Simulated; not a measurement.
# Tb4Mg2Pb2, PBE: a self-consistent calculation at fixed positions

Program: an electronic-structure code (development build), plane waves with its own PAW datasets. The cell is a known structure type with other elements put in, at an estimated volume. It was generated, and needn't be a real material.

## Input

Lengths are in Å, energies in eV and positions fractional. Keys for the starting density, mixing and convergence are left out.

```yaml
crystal:
  lattice:
    - [5.350129, 0.0, 0.0]
    - [-2.675064, 4.633348, 0.0]
    - [0.0, 0.0, 10.648955]
  atoms:
    - { symbol: Tb, position: [0.3333, 0.6667, 0.5808] }
    - { symbol: Tb, position: [0.6666, 0.3333, 0.0808] }
    - { symbol: Tb, position: [0.3333, 0.6667, 0.9192] }
    - { symbol: Tb, position: [0.6667, 0.3334, 0.4192] }
    - { symbol: Mg, position: [0.0, 0.0, 0.25] }
    - { symbol: Mg, position: [0.0, 0.0, 0.75] }
    - { symbol: Pb, position: [0.3333, 0.6667, 0.25] }
    - { symbol: Pb, position: [0.6666, 0.3333, 0.75] }
kpoints:
  mp_grid: { grid: [4, 4, 2], shift: [0.0, 0.0, 0.0] }
magnetization:
  spin_polarized: false
scf:
  occupations: { method: fermi_dirac }
  lower_state_search: "off"
hamiltonian:
  pseudopotentials: { kind: paw }
  xc: pbe
basis:
  ecutwfc: 420
```

## Result

- Free energy: -67416.8135 eV per cell, -8427.1017 eV per atom (its zero depends on the PAW datasets)
- Energy extrapolated to zero smearing: -67415.0814 eV per cell
- Valence electrons: 124
- k-points at the start of the run: 20
- Spin: not polarised

Electrons near each atom are the smooth valence density's integral over a sphere (radii in Å: Tb 1.40, Mg 1.40, Pb 1.40). The spheres may overlap, only waves up to 11 Å⁻¹ are summed, and the values aren't ionic charges.

| Atom | Electrons |
|---|---|
| Tb 1 | 16.83 |
| Tb 2 | 16.83 |
| Tb 3 | 16.83 |
| Tb 4 | 16.83 |
| Mg 5 | 8.81 |
| Mg 6 | 8.81 |
| Pb 7 | 12.11 |
| Pb 8 | 12.11 |

Long-wave Fourier components of the smooth valence density, as its integral over the cell times exp(-iG·r), in electrons:

| h k l | d, Å | Re | Im |
|---|---|---|---|
| 0 0 2 | 5.324 | -6.66 | 0.00 |
| 0 1 0 | 4.633 | -23.6 | 0.00 |
| 1 0 0 | 4.633 | -23.6 | -0.01 |
| 1 -1 0 | 4.633 | -23.6 | -0.01 |
| 0 1 1 | 4.249 | -6.80 | 0.00 |
| 0 1 -1 | 4.249 | 6.81 | -0.01 |
| 1 0 1 | 4.249 | 6.80 | -0.01 |
| 1 0 -1 | 4.249 | -6.82 | 0.00 |
| 1 -1 1 | 4.249 | -6.81 | 0.00 |
| 1 -1 -1 | 4.249 | 6.81 | 0.00 |
| 0 1 2 | 3.495 | -19.8 | 0.00 |
| 0 1 -2 | 3.495 | -19.8 | 0.01 |
| 1 0 2 | 3.495 | -19.8 | 0.01 |
| 1 0 -2 | 3.495 | -19.8 | -0.01 |

This state isn't known to be the ground state.
